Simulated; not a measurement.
# Mn2Ir2Ca2Pt, PBE +U: a self-consistent calculation at fixed positions

Program: an electronic-structure code (development build), plane waves with its own PAW datasets. The cell is a crystal's, with a point defect. It was generated, and needn't be a real material.

## Input

Lengths are in Å, energies in eV and positions fractional. Keys for the starting density, mixing and convergence are left out.

```yaml
crystal:
  lattice:
    - [4.600905, 0.046474, 0.059024]
    - [0.046474, 4.207954, -6.9e-05]
    - [0.098816, -0.000116, 7.341077]
  atoms:
    - { symbol: Mn, position: [0.003188, 0.01072, 0.995428], spin: 4.5 }
    - { symbol: Mn, position: [0.499067, 0.508658, 0.998331], spin: -4.5 }
    - { symbol: Ir, position: [0.994377, 0.488425, 0.732816], spin: 1.0 }
    - { symbol: Ir, position: [0.483979, 0.001116, 0.265102], spin: -1.0 }
    - { symbol: Ca, position: [0.992424, 0.495855, 0.175343] }
    - { symbol: Ca, position: [0.509174, 0.993154, 0.834024] }
    - { symbol: Pt, position: [0.568051, 0.432714, 0.503331] }
kpoints:
  mp_grid: { grid: [4, 4, 3], shift: [0.0, 0.0, 0.0] }
magnetization:
  spin_polarized: true
scf:
  occupations: { method: methfessel_paxton, width: 0.0262 }
hamiltonian:
  pseudopotentials: { kind: paw }
  xc: pbe
  hubbard:
    projectors: all-electron-ortho-atomic
    sites: [{ species: Mn, l: d, u_eff: 3.28 }]
basis:
  ecutwfc: 420
```

## Result

- Free energy: -47817.2438 eV per cell, -6831.0348 eV per atom (its zero depends on the PAW datasets)
- Energy extrapolated to zero smearing: -47817.2439 eV per cell
- Valence electrons: 102
- k-points at the start of the run: 26
- Spin: collinear
- Total spin moment of the cell: about 0.1 μB

Electrons near each atom are the smooth valence density's integral over a sphere (radii in Å: Mn 1.40, Ir 1.40, Ca 1.40, Pt 1.40). The spheres may overlap, only waves up to 11 Å⁻¹ are summed, and the values aren't ionic charges. The spin moments are the program's own, from other spheres that don't overlap.

| Atom | Electrons | Spin moment, μB |
|---|---|---|
| Mn 1 | 14.29 | 4.00 |
| Mn 2 | 14.31 | -3.93 |
| Ir 3 | 15.71 | 0.08 |
| Ir 4 | 15.75 | -0.02 |
| Ca 5 | 8.82 | 0.01 |
| Ca 6 | 8.90 | -0.02 |
| Pt 7 | 16.85 | 0.05 |

Long-wave Fourier components of the smooth valence density, as its integral over the cell times exp(-iG·r), in electrons:

| h k l | d, Å | Re | Im |
|---|---|---|---|
| 0 0 1 | 7.339 | 16.7 | 0.64 |
| 1 0 0 | 4.599 | -13.0 | 5.56 |
| 0 1 0 | 4.207 | -12.5 | -6.73 |
| 1 0 1 | 3.944 | 9.69 | 7.05 |
| 1 0 -1 | 3.852 | 13.2 | -17.7 |
| 0 0 2 | 3.670 | 5.46 | 0.48 |
| 0 1 -1 | 3.651 | 11.5 | 17.2 |
| 0 1 1 | 3.649 | 12.5 | -6.70 |
| 1 1 0 | 3.137 | 0.21 | -3.93 |
| 1 -1 0 | 3.072 | -3.45 | -7.49 |
| 1 0 2 | 2.906 | -9.77 | -7.63 |
| 1 1 1 | 2.903 | 5.95 | -0.50 |
| 1 1 -1 | 2.867 | 6.43 | -2.07 |
| 1 -1 1 | 2.852 | 7.98 | 9.79 |

This state isn't known to be the ground state.
